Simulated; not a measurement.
# SrAs4Rh6, a composed functional: a self-consistent calculation at fixed positions

Program: an electronic-structure code (development build), plane waves with its own PAW datasets. The cell is a slab in vacuum. It was generated, and needn't be a real material.

## Input

Lengths are in Å, energies in eV and positions fractional. Keys for the starting density, mixing and convergence are left out.

```yaml
crystal:
  lattice:
    - [3.999936, 0.0, 0.0]
    - [-0.157177, -7.096967, 0.0]
    - [0.0, 0.0, 22.19999969]
  atoms:
    - { symbol: Sr, position: [0.023722, 0.559598, 0.61711711] }
    - { symbol: As, position: [0.488875, 0.876883, 0.56270531] }
    - { symbol: As, position: [0.452048, 0.048739, 0.44728212] }
    - { symbol: As, position: [0.448187, 0.274992, 0.56819661] }
    - { symbol: Rh, position: [0.999831, 0.271558, 0.49025313] }
    - { symbol: Rh, position: [0.961581, 0.038763, 0.60055803] }
    - { symbol: Rh, position: [0.017866, 0.87148, 0.478546] }
    - { symbol: As, position: [0.027284, 0.550325, 0.42263716] }
    - { symbol: Rh, position: [0.5411, 0.748656, 0.39959018] }
    - { symbol: Rh, position: [0.549789, 0.521465, 0.49968499] }
    - { symbol: Rh, position: [0.475938, 0.343781, 0.38288289] }
kpoints:
  mp_grid: { grid: [5, 3, 1], shift: [0.5, 0.0, 0.0] }
magnetization:
  spin_polarized: false
scf:
  occupations: { method: methfessel_paxton, width: 0.0371 }
  lower_state_search: "off"
hamiltonian:
  pseudopotentials: { kind: paw }
  xc: { exchange: r2scan, correlation: pbe }
efield:
  axis: 3
  dipole_correction: true
  amplitude: -0.001
basis:
  ecutwfc: 500
```

## Result

- Free energy: -61498.5257 eV per cell, -5590.7751 eV per atom (its zero depends on the PAW datasets)
- Energy extrapolated to zero smearing: -61498.5253 eV per cell
- Valence electrons: 172
- k-points at the start of the run: 8
- Spin: not polarised

Electrons near each atom are the smooth valence density's integral over a sphere (radii in Å: Sr 1.40, As 1.40, Rh 1.40). The spheres may overlap, only waves up to 11 Å⁻¹ are summed, and the values aren't ionic charges.

| Atom | Electrons |
|---|---|
| Sr 1 | 8.06 |
| As 2 | 14.22 |
| As 3 | 14.44 |
| As 4 | 14.34 |
| Rh 5 | 16.36 |
| Rh 6 | 16.24 |
| Rh 7 | 16.43 |
| As 8 | 14.40 |
| Rh 9 | 16.32 |
| Rh 10 | 16.40 |
| Rh 11 | 16.09 |

Long-wave Fourier components of the smooth valence density, as its integral over the cell times exp(-iG·r), in electrons:

| h k l | d, Å | Re | Im |
|---|---|---|---|
| 0 0 1 | 22.200 | -152 | -7.98 |
| 0 0 2 | 11.100 | 100 | 13.1 |
| 0 0 3 | 7.400 | -39.5 | -14.0 |
| 0 1 0 | 7.097 | -0.26 | -4.05 |
| 0 1 1 | 6.760 | 2.81 | 16.8 |
| 0 1 -1 | 6.760 | -5.06 | -9.61 |
| 0 1 2 | 5.979 | -3.98 | -23.2 |
| 0 1 -2 | 5.979 | 11.9 | 17.9 |
| 0 0 4 | 5.550 | -7.94 | 11.4 |
| 0 1 3 | 5.122 | 5.91 | 21.4 |
| 0 1 -3 | 5.122 | -16.4 | -16.9 |
| 0 0 5 | 4.440 | 29.5 | -7.82 |
| 0 1 4 | 4.372 | -9.27 | -12.8 |
| 0 1 -4 | 4.372 | 14.8 | 6.64 |

This state isn't known to be the ground state.
